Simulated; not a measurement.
# Na3Be3H9Ir10Hg10, a composed functional: a self-consistent calculation at fixed positions

Program: an electronic-structure code (development build), plane waves with its own PAW datasets. The cell is a stack of two films. It was generated, and needn't be a real material.

## Input

Lengths are in Å, energies in eV and positions fractional. Keys for the starting density, mixing and convergence are left out.

```yaml
crystal:
  lattice:
    - [3.225698, -0.008596, 0.087907]
    - [0.011856, -4.283719, -0.023307]
    - [0.785072, 0.15091, 28.435121]
  atoms:
    - { symbol: Na, position: [0.038443, 0.223851, 0.065056] }
    - { symbol: Na, position: [0.060485, 0.771243, 0.144213] }
    - { symbol: Na, position: [0.015713, 0.236931, 0.226403] }
    - { symbol: Be, position: [0.504966, 0.692751, 0.060443] }
    - { symbol: Be, position: [0.55342, 0.203932, 0.142259] }
    - { symbol: Be, position: [0.530719, 0.720708, 0.226986] }
    - { symbol: H, position: [0.552642, 0.006332, 0.023669] }
    - { symbol: H, position: [0.555219, 0.489321, 0.107544] }
    - { symbol: H, position: [0.531243, 0.978616, 0.189049] }
    - { symbol: H, position: [0.569583, 0.513594, 0.020261] }
    - { symbol: H, position: [0.528728, 0.964188, 0.099418] }
    - { symbol: H, position: [0.49288, 0.474357, 0.187207] }
    - { symbol: H, position: [0.058007, 0.727765, 0.059608] }
    - { symbol: H, position: [0.047571, 0.265314, 0.145112] }
    - { symbol: H, position: [0.045681, 0.713277, 0.226192] }
    - { symbol: Ir, position: [0.843446, 0.66947, 0.294931] }
    - { symbol: Ir, position: [0.829034, 0.625543, 0.438453] }
    - { symbol: Ir, position: [0.839111, 0.634465, 0.57991] }
    - { symbol: Ir, position: [0.812972, 0.677076, 0.729733] }
    - { symbol: Ir, position: [0.822562, 0.651761, 0.871713] }
    - { symbol: Ir, position: [0.827972, 0.14411, 0.372189] }
    - { symbol: Ir, position: [0.848594, 0.145469, 0.513308] }
    - { symbol: Ir, position: [0.828404, 0.119879, 0.662204] }
    - { symbol: Ir, position: [0.822689, 0.146229, 0.801193] }
    - { symbol: Ir, position: [0.794406, 0.147098, 0.944103] }
    - { symbol: Hg, position: [0.310733, 0.159982, 0.293576] }
    - { symbol: Hg, position: [0.307029, 0.136825, 0.437982] }
    - { symbol: Hg, position: [0.330775, 0.160384, 0.582432] }
    - { symbol: Hg, position: [0.325877, 0.139347, 0.727216] }
    - { symbol: Hg, position: [0.334776, 0.155226, 0.873277] }
    - { symbol: Hg, position: [0.288856, 0.636409, 0.367112] }
    - { symbol: Hg, position: [0.33368, 0.634441, 0.509804] }
    - { symbol: Hg, position: [0.34484, 0.657999, 0.657875] }
    - { symbol: Hg, position: [0.300478, 0.634728, 0.799554] }
    - { symbol: Hg, position: [0.328215, 0.648262, 0.943959] }
kpoints:
  mp_grid: { grid: [6, 4, 1], shift: [0.0, 0.5, 0.0] }
magnetization:
  spin_polarized: false
scf:
  occupations: { method: fermi_dirac }
  lower_state_search: "off"
hamiltonian:
  pseudopotentials: { kind: paw }
  xc: { exchange: { b88: 0.35, rpbe: 0.65 }, correlation: lyp }
basis:
  ecutwfc: 420
```

## Result

- Free energy: -262522.8746 eV per cell, -7500.6536 eV per atom (its zero depends on the PAW datasets)
- Energy extrapolated to zero smearing: -262522.6058 eV per cell
- Valence electrons: 412
- k-points at the start of the run: 12
- Spin: not polarised

Electrons near each atom are the smooth valence density's integral over a sphere (radii in Å: Na 1.40, Be 1.31, H 0.66, Ir 1.40, Hg 1.40). The spheres may overlap, only waves up to 11 Å⁻¹ are summed, and the values aren't ionic charges.

| Atom | Electrons |
|---|---|
| Na 1 | 8.54 |
| Na 2 | 8.59 |
| Na 3 | 9.05 |
| Be 4 | 2.53 |
| Be 5 | 2.29 |
| Be 6 | 2.50 |
| H 7 | 0.63 |
| H 8 | 0.75 |
| H 9 | 0.76 |
| H 10 | 0.71 |
| H 11 | 0.75 |
| H 12 | 0.75 |
| H 13 | 0.74 |
| H 14 | 0.75 |
| H 15 | 0.73 |
| Ir 16 | 16.31 |
| Ir 17 | 16.45 |
| Ir 18 | 16.33 |
| Ir 19 | 16.47 |
| Ir 20 | 16.36 |
| Ir 21 | 16.45 |
| Ir 22 | 16.40 |
| Ir 23 | 16.46 |
| Ir 24 | 16.36 |
| Ir 25 | 16.06 |
| Hg 26 | 19.11 |
| Hg 27 | 19.39 |
| Hg 28 | 19.23 |
| Hg 29 | 19.45 |
| Hg 30 | 19.29 |
| Hg 31 | 19.31 |
| Hg 32 | 19.34 |
| Hg 33 | 19.22 |
| Hg 34 | 19.32 |
| Hg 35 | 19.01 |

Long-wave Fourier components of the smooth valence density, as its integral over the cell times exp(-iG·r), in electrons:

| h k l | d, Å | Re | Im |
|---|---|---|---|
| 0 0 1 | 28.402 | -66.7 | 56.7 |
| 0 0 2 | 14.201 | -10.4 | 55.8 |
| 0 0 3 | 9.467 | 3.49 | 10.9 |
| 0 0 4 | 7.101 | -12.3 | 1.64 |
| 0 0 5 | 5.680 | -27.4 | 13.3 |
| 0 0 6 | 4.734 | -14.8 | 9.47 |
| 0 1 0 | 4.284 | 2.75 | -5.33 |
| 0 1 -1 | 4.242 | 8.18 | -1.37 |
| 0 1 1 | 4.229 | -4.53 | 0.63 |
| 0 1 -2 | 4.114 | -8.17 | 3.80 |
| 0 1 2 | 4.089 | -5.57 | -6.30 |
| 0 0 7 | 4.057 | 1.05 | 13.6 |
| 0 1 -3 | 3.919 | -0.67 | 3.23 |
| 0 1 3 | 3.887 | 8.74 | -2.56 |

This state isn't known to be the ground state.
